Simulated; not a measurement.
# Cr8Ta4, PBE: a self-consistent calculation at fixed positions

Program: an electronic-structure code (development build), plane waves with its own PAW datasets. The cell is strained, with displaced atoms. It was generated, and needn't be a real material.

## Input

Lengths are in Å, energies in eV and positions fractional. Keys for the starting density, mixing and convergence are left out.

```yaml
crystal:
  lattice:
    - [4.749663, 0.038396, 0.072031]
    - [-2.34158, 4.122815, 0.063262]
    - [0.117912, 0.187653, 7.845001]
  atoms:
    - { symbol: Cr, position: [0.84528, 0.656151, 0.248368] }
    - { symbol: Cr, position: [0.165581, 0.822009, 0.747244] }
    - { symbol: Cr, position: [0.326217, 0.159225, 0.252211] }
    - { symbol: Cr, position: [0.161736, 0.329551, 0.74441] }
    - { symbol: Cr, position: [0.833927, 0.176719, 0.246827] }
    - { symbol: Cr, position: [0.673914, 0.83561, 0.748056] }
    - { symbol: Ta, position: [0.348481, 0.677619, 0.06753] }
    - { symbol: Ta, position: [0.65581, 0.321033, 0.559434] }
    - { symbol: Ta, position: [0.328446, 0.659706, 0.435697] }
    - { symbol: Ta, position: [0.657906, 0.321428, 0.936284] }
    - { symbol: Cr, position: [0.009624, 0.00539, 0.002794] }
    - { symbol: Cr, position: [0.006598, 0.006926, 0.502887] }
kpoints:
  mp_grid: { grid: [4, 4, 3], shift: [0.0, 0.0, 0.5] }
magnetization:
  spin_polarized: false
scf:
  occupations: { method: fermi_dirac }
  lower_state_search: "off"
hamiltonian:
  pseudopotentials: { kind: paw }
  xc: pbe
basis:
  ecutwfc: 420
```

## Result

- Free energy: -66751.1625 eV per cell, -5562.5969 eV per atom (its zero depends on the PAW datasets)
- Energy extrapolated to zero smearing: -66750.9729 eV per cell
- Valence electrons: 164
- k-points at the start of the run: 26
- Spin: not polarised

Electrons near each atom are the smooth valence density's integral over a sphere (radii in Å: Cr 1.40, Ta 1.40). The spheres may overlap, only waves up to 11 Å⁻¹ are summed, and the values aren't ionic charges.

| Atom | Electrons |
|---|---|
| Cr 1 | 14.28 |
| Cr 2 | 14.26 |
| Cr 3 | 14.32 |
| Cr 4 | 14.28 |
| Cr 5 | 14.31 |
| Cr 6 | 14.25 |
| Ta 7 | 11.44 |
| Ta 8 | 11.45 |
| Ta 9 | 11.46 |
| Ta 10 | 11.42 |
| Cr 11 | 14.23 |
| Cr 12 | 14.31 |

Long-wave Fourier components of the smooth valence density, as its integral over the cell times exp(-iG·r), in electrons:

| h k l | d, Å | Re | Im |
|---|---|---|---|
| 0 0 1 | 7.836 | -0.85 | -0.59 |
| 1 0 0 | 4.145 | 16.4 | -1.66 |
| 0 1 0 | 4.138 | 16.1 | -1.72 |
| 1 -1 0 | 4.092 | 13.5 | -0.78 |
| 0 0 2 | 3.918 | -20.0 | -2.47 |
| 1 0 1 | 3.742 | 6.00 | 0.83 |
| 0 1 1 | 3.733 | -6.99 | 1.63 |
| 1 -1 1 | 3.630 | -8.88 | 1.28 |
| 1 -1 -1 | 3.624 | 8.45 | -1.84 |
| 1 0 -1 | 3.591 | -7.28 | 1.38 |
| 0 1 -1 | 3.589 | 8.54 | -0.37 |
| 1 0 2 | 2.921 | -2.00 | -1.45 |
| 0 1 2 | 2.915 | 2.61 | -2.25 |
| 1 -1 2 | 2.833 | 3.70 | -0.60 |

This state isn't known to be the ground state.
